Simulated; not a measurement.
# NiBr2, a composed functional: a self-consistent calculation at fixed positions

Program: an electronic-structure code (development build), plane waves with its own PAW datasets. The cell is strained, with displaced atoms. It was generated, and needn't be a real material.

## Input

Lengths are in Å, energies in eV and positions fractional. Keys for the starting density, mixing and convergence are left out.

```yaml
crystal:
  lattice:
    - [3.76764, -0.052483, -0.05862]
    - [-1.929271, 3.317695, 0.003373]
    - [-1.995224, 1.074216, 6.341481]
  atoms:
    - { symbol: Ni, position: [0.903476, 0.880085, 0.988542], spin: 2.0 }
    - { symbol: Br, position: [0.270532, 0.68502, 0.754296] }
    - { symbol: Br, position: [0.757419, 0.194352, 0.233115] }
kpoints:
  mp_grid: { grid: [6, 6, 3], shift: [0, 0, 0] }
magnetization:
  spin_polarized: true
scf:
  occupations: { method: fermi_dirac }
hamiltonian:
  pseudopotentials: { kind: paw }
  xc: { exchange: pbe, correlation: pbe, exx: { coeff: 0.435 } }
basis:
  ecutwfc: 420
```

## Result

- Free energy: -11412.9340 eV per cell, -3804.3113 eV per atom (its zero depends on the PAW datasets)
- Energy extrapolated to zero smearing: -11412.9340 eV per cell
- Valence electrons: 32
- k-points at the start of the run: 56
- Spin: collinear
- Total spin moment of the cell: about 2.0 μB

Electrons near each atom are the smooth valence density's integral over a sphere (radii in Å: Ni 1.38, Br 1.40). The spheres may overlap, only waves up to 11 Å⁻¹ are summed, and the values aren't ionic charges. The spin moments are the program's own, from other spheres that don't overlap.

| Atom | Electrons | Spin moment, μB |
|---|---|---|
| Ni 1 | 16.98 | 1.76 |
| Br 2 | 6.17 | 0.07 |
| Br 3 | 6.13 | 0.09 |

Long-wave Fourier components of the smooth valence density, as the integral over the cell of the density times exp(-iG·r), in electrons:

| h k l | d, Å | Re | Im |
|---|---|---|---|
| 0 0 1 | 6.318 | 17.2 | 1.21 |
| 1 -1 -1 | 3.270 | 13.6 | -3.02 |
| 0 1 0 | 3.251 | 9.90 | 9.40 |
| 1 0 0 | 3.165 | 10.9 | 7.83 |
| 0 0 2 | 3.159 | 7.40 | 1.48 |
| 1 -1 0 | 3.105 | 8.02 | 0.79 |
| 0 1 1 | 3.093 | 3.64 | 7.55 |
| 1 0 -1 | 3.090 | 5.66 | 7.76 |
| 1 -1 -2 | 2.737 | 16.3 | -6.09 |
| 0 1 -1 | 2.723 | 14.3 | 9.60 |
| 1 0 1 | 2.626 | 13.9 | 7.69 |
| 1 0 -2 | 2.501 | 10.5 | 5.58 |
| 1 -1 1 | 2.469 | 11.5 | -0.63 |
| 0 1 2 | 2.465 | 7.10 | 9.27 |

This state isn't known to be the ground state.
